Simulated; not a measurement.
# Na10Au2As4, r2SCAN: a self-consistent calculation at fixed positions

Program: an electronic-structure code (development build), plane waves with its own PAW datasets. The cell is a known structure type with other elements put in, then strained and with its atoms displaced. It was generated, and needn't be a real material.

## Input

Lengths are in Å, energies in eV and positions fractional. Keys for the starting density, mixing and convergence are left out.

```yaml
crystal:
  lattice:
    - [5.170761, 0.015411, 0.003125]
    - [-2.572035, 4.508952, -0.005173]
    - [0.010481, -0.013982, 17.467169]
  atoms:
    - { symbol: Na, position: [0.325198, 0.62895, 0.541284] }
    - { symbol: Na, position: [0.675563, 0.365016, 0.049936] }
    - { symbol: Na, position: [0.372011, 0.671161, 0.964807] }
    - { symbol: Na, position: [0.635172, 0.307428, 0.449767] }
    - { symbol: Na, position: [0.020805, 0.01054, 0.153666] }
    - { symbol: Na, position: [0.972909, 0.972624, 0.66182] }
    - { symbol: Na, position: [0.978619, 0.993359, 0.358698] }
    - { symbol: Na, position: [0.089018, 0.058411, 0.859087] }
    - { symbol: Na, position: [0.299507, 0.701434, 0.741311] }
    - { symbol: Na, position: [0.70125, 0.387155, 0.241091] }
    - { symbol: Au, position: [0.410919, 0.699793, 0.242789] }
    - { symbol: Au, position: [0.690532, 0.378358, 0.749333] }
    - { symbol: As, position: [0.285032, 0.711301, 0.382614] }
    - { symbol: As, position: [0.668645, 0.286719, 0.880618] }
    - { symbol: As, position: [0.310835, 0.650913, 0.113879] }
    - { symbol: As, position: [0.685772, 0.367572, 0.633375] }
kpoints:
  mp_grid: { grid: [4, 4, 1], shift: [0.0, 0.0, 0.5] }
magnetization:
  spin_polarized: false
scf:
  occupations: { method: fermi_dirac }
  lower_state_search: "off"
hamiltonian:
  pseudopotentials: { kind: paw }
  xc: r2scan
basis:
  ecutwfc: 500
```

## Result

- Free energy: -60677.4235 eV per cell, -3792.3390 eV per atom (its zero depends on the PAW datasets)
- Energy extrapolated to zero smearing: -60677.4061 eV per cell
- Valence electrons: 188
- k-points at the start of the run: 10
- Spin: not polarised

Electrons near each atom are the smooth valence density's integral over a sphere (radii in Å: Na 1.40, Au 1.40, As 1.40). The spheres may overlap, only waves up to 11 Å⁻¹ are summed, and the values aren't ionic charges.

| Atom | Electrons |
|---|---|
| Na 1 | 8.24 |
| Na 2 | 8.25 |
| Na 3 | 8.29 |
| Na 4 | 8.23 |
| Na 5 | 8.26 |
| Na 6 | 8.30 |
| Na 7 | 8.31 |
| Na 8 | 8.31 |
| Na 9 | 8.27 |
| Na 10 | 8.27 |
| Au 11 | 18.03 |
| Au 12 | 18.46 |
| As 13 | 14.07 |
| As 14 | 14.20 |
| As 15 | 14.25 |
| As 16 | 14.79 |

Long-wave Fourier components of the smooth valence density, as its integral over the cell times exp(-iG·r), in electrons:

| h k l | d, Å | Re | Im |
|---|---|---|---|
| 0 0 1 | 17.467 | 2.42 | 0.44 |
| 0 0 2 | 8.734 | -31.0 | -2.90 |
| 0 0 3 | 5.822 | 2.01 | -7.35 |
| 0 1 0 | 4.517 | -32.3 | 4.97 |
| 1 0 0 | 4.499 | -29.8 | 2.27 |
| 1 -1 0 | 4.476 | -31.9 | -6.12 |
| 0 1 -1 | 4.375 | -37.0 | -0.24 |
| 0 1 1 | 4.371 | 35.6 | -8.53 |
| 0 0 4 | 4.367 | -15.2 | 14.0 |
| 1 0 1 | 4.357 | -34.1 | 2.97 |
| 1 0 -1 | 4.357 | 26.4 | -5.44 |
| 1 -1 1 | 4.338 | 36.4 | 0.90 |
| 1 -1 -1 | 4.334 | -34.2 | 6.06 |
| 0 1 -2 | 4.014 | -6.23 | -16.4 |

This state isn't known to be the ground state.
